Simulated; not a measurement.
# Ge2Mo6, PBE: a self-consistent calculation at fixed positions

Program: an electronic-structure code (development build), plane waves with its own PAW datasets. The cell is a known structure type with other elements put in, at an estimated volume. It was generated, and needn't be a real material.

## Input

Lengths are in Å, energies in eV and positions fractional. Keys for the starting density, mixing and convergence are left out.

```yaml
crystal:
  lattice:
    - [5.004935, 0.0, 0.0]
    - [0.0, 5.004935, 0.0]
    - [0.0, 0.0, 5.004935]
  atoms:
    - { symbol: Ge, position: [0.0, 0.0, 0.0] }
    - { symbol: Ge, position: [0.5, 0.5, 0.5] }
    - { symbol: Mo, position: [0.25, 0.0, 0.5] }
    - { symbol: Mo, position: [0.5, 0.75, 0.0] }
    - { symbol: Mo, position: [0.75, 0.0, 0.5] }
    - { symbol: Mo, position: [0.5, 0.25, 0.0] }
    - { symbol: Mo, position: [0.0, 0.5, 0.75] }
    - { symbol: Mo, position: [0.0, 0.5, 0.25] }
kpoints:
  mp_grid: { grid: [4, 4, 4], shift: [0.0, 0.0, 0.0] }
magnetization:
  spin_polarized: false
scf:
  occupations: { method: tetrahedron }
  lower_state_search: "off"
hamiltonian:
  pseudopotentials: { kind: paw }
  xc: pbe
basis:
  ecutwfc: 420
```

## Result

- Free energy: -38327.1558 eV per cell, -4790.8945 eV per atom (its zero depends on the PAW datasets)
- Valence electrons: 112
- k-points at the start of the run: 10
- Spin: not polarised

Electrons near each atom are the smooth valence density's integral over a sphere (radii in Å: Ge 1.40, Mo 1.40). The spheres may overlap, only waves up to 11 Å⁻¹ are summed, and the values aren't ionic charges.

| Atom | Electrons |
|---|---|
| Ge 1 | 13.33 |
| Ge 2 | 13.33 |
| Mo 3 | 12.77 |
| Mo 4 | 12.77 |
| Mo 5 | 12.77 |
| Mo 6 | 12.77 |
| Mo 7 | 12.77 |
| Mo 8 | 12.77 |

Long-wave Fourier components of the smooth valence density, as its integral over the cell times exp(-iG·r), in electrons:

| h k l | d, Å | Re | Im |
|---|---|---|---|
| 0 1 1 | 3.539 | 3.03 | 0.00 |
| 0 1 -1 | 3.539 | 3.03 | 0.00 |
| 1 0 1 | 3.539 | 3.03 | 0.00 |
| 1 0 -1 | 3.539 | 3.03 | 0.00 |
| 1 1 0 | 3.539 | 3.03 | 0.00 |
| 1 -1 0 | 3.539 | 3.03 | 0.00 |
| 0 0 2 | 2.502 | 29.8 | 0.00 |
| 0 2 0 | 2.502 | 29.8 | 0.00 |
| 2 0 0 | 2.502 | 29.8 | 0.00 |
| 0 1 2 | 2.238 | 20.9 | 0.00 |
| 0 1 -2 | 2.238 | 20.9 | 0.00 |
| 0 2 1 | 2.238 | -20.9 | 0.00 |
| 0 2 -1 | 2.238 | -20.9 | 0.00 |
| 1 0 2 | 2.238 | -20.9 | 0.00 |

This state isn't known to be the ground state.
